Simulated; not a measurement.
# Tl3Pt3Gd3, PBE: a self-consistent calculation at fixed positions

Program: an electronic-structure code (development build), plane waves with its own PAW datasets. The cell is a known structure type with other elements put in, then strained and with its atoms displaced. It was generated, and needn't be a real material.

## Input

Lengths are in Å, energies in eV and positions fractional. Keys for the starting density, mixing and convergence are left out.

```yaml
crystal:
  lattice:
    - [3.848252, 6.894077, 0.073431]
    - [-3.730817, 6.826275, 0.097038]
    - [-0.011572, 0.048247, 3.787988]
  atoms:
    - { symbol: Tl, position: [0.230392, 0.761127, 0.065403] }
    - { symbol: Tl, position: [0.740953, 0.998357, 0.009148] }
    - { symbol: Tl, position: [0.006544, 0.25623, 0.049869] }
    - { symbol: Pt, position: [0.002824, 0.987725, 0.527685] }
    - { symbol: Pt, position: [0.33086, 0.315682, 0.954645] }
    - { symbol: Pt, position: [0.671128, 0.648921, 0.996816] }
    - { symbol: Gd, position: [0.581569, 0.415074, 0.525589] }
    - { symbol: Gd, position: [0.412559, 0.000292, 0.507971] }
    - { symbol: Gd, position: [0.996928, 0.593268, 0.46522] }
kpoints:
  mp_grid: { grid: [3, 3, 5], shift: [0.5, 0.0, 0.0] }
magnetization:
  spin_polarized: false
scf:
  occupations: { method: fermi_dirac }
  lower_state_search: "off"
hamiltonian:
  pseudopotentials: { kind: paw }
  xc: pbe
basis:
  ecutwfc: 420
```

## Result

- Free energy: -99882.8763 eV per cell, -11098.0974 eV per atom (its zero depends on the PAW datasets)
- Energy extrapolated to zero smearing: -99881.6177 eV per cell
- Valence electrons: 147
- k-points at the start of the run: 23
- Spin: not polarised

Electrons near each atom are the smooth valence density's integral over a sphere (radii in Å: Tl 1.40, Pt 1.40, Gd 1.40). The spheres may overlap, only waves up to 11 Å⁻¹ are summed, and the values aren't ionic charges.

| Atom | Electrons |
|---|---|
| Tl 1 | 11.59 |
| Tl 2 | 11.49 |
| Tl 3 | 11.49 |
| Pt 4 | 17.22 |
| Pt 5 | 17.04 |
| Pt 6 | 17.01 |
| Gd 7 | 15.88 |
| Gd 8 | 15.92 |
| Gd 9 | 15.92 |

Long-wave Fourier components of the smooth valence density, as its integral over the cell times exp(-iG·r), in electrons:

| h k l | d, Å | Re | Im |
|---|---|---|---|
| 1 1 0 | 6.858 | -2.00 | 0.40 |
| 1 0 0 | 6.683 | 1.14 | -0.78 |
| 0 1 0 | 6.584 | 0.65 | 0.22 |
| 2 1 0 | 3.946 | 15.3 | 8.76 |
| 1 2 0 | 3.884 | 13.3 | 1.12 |
| 1 -1 0 | 3.789 | 15.4 | -13.3 |
| 0 0 1 | 3.787 | 0.24 | -0.43 |
| 2 2 0 | 3.429 | 15.3 | 0.43 |
| 1 1 1 | 3.351 | -12.8 | -1.41 |
| 2 0 0 | 3.341 | 14.3 | -2.78 |
| 0 1 1 | 3.308 | -2.19 | -1.32 |
| 1 0 1 | 3.304 | -7.33 | -5.65 |
| 0 2 0 | 3.292 | 13.9 | 0.43 |
| 1 0 -1 | 3.286 | -6.36 | 8.18 |

This state isn't known to be the ground state.
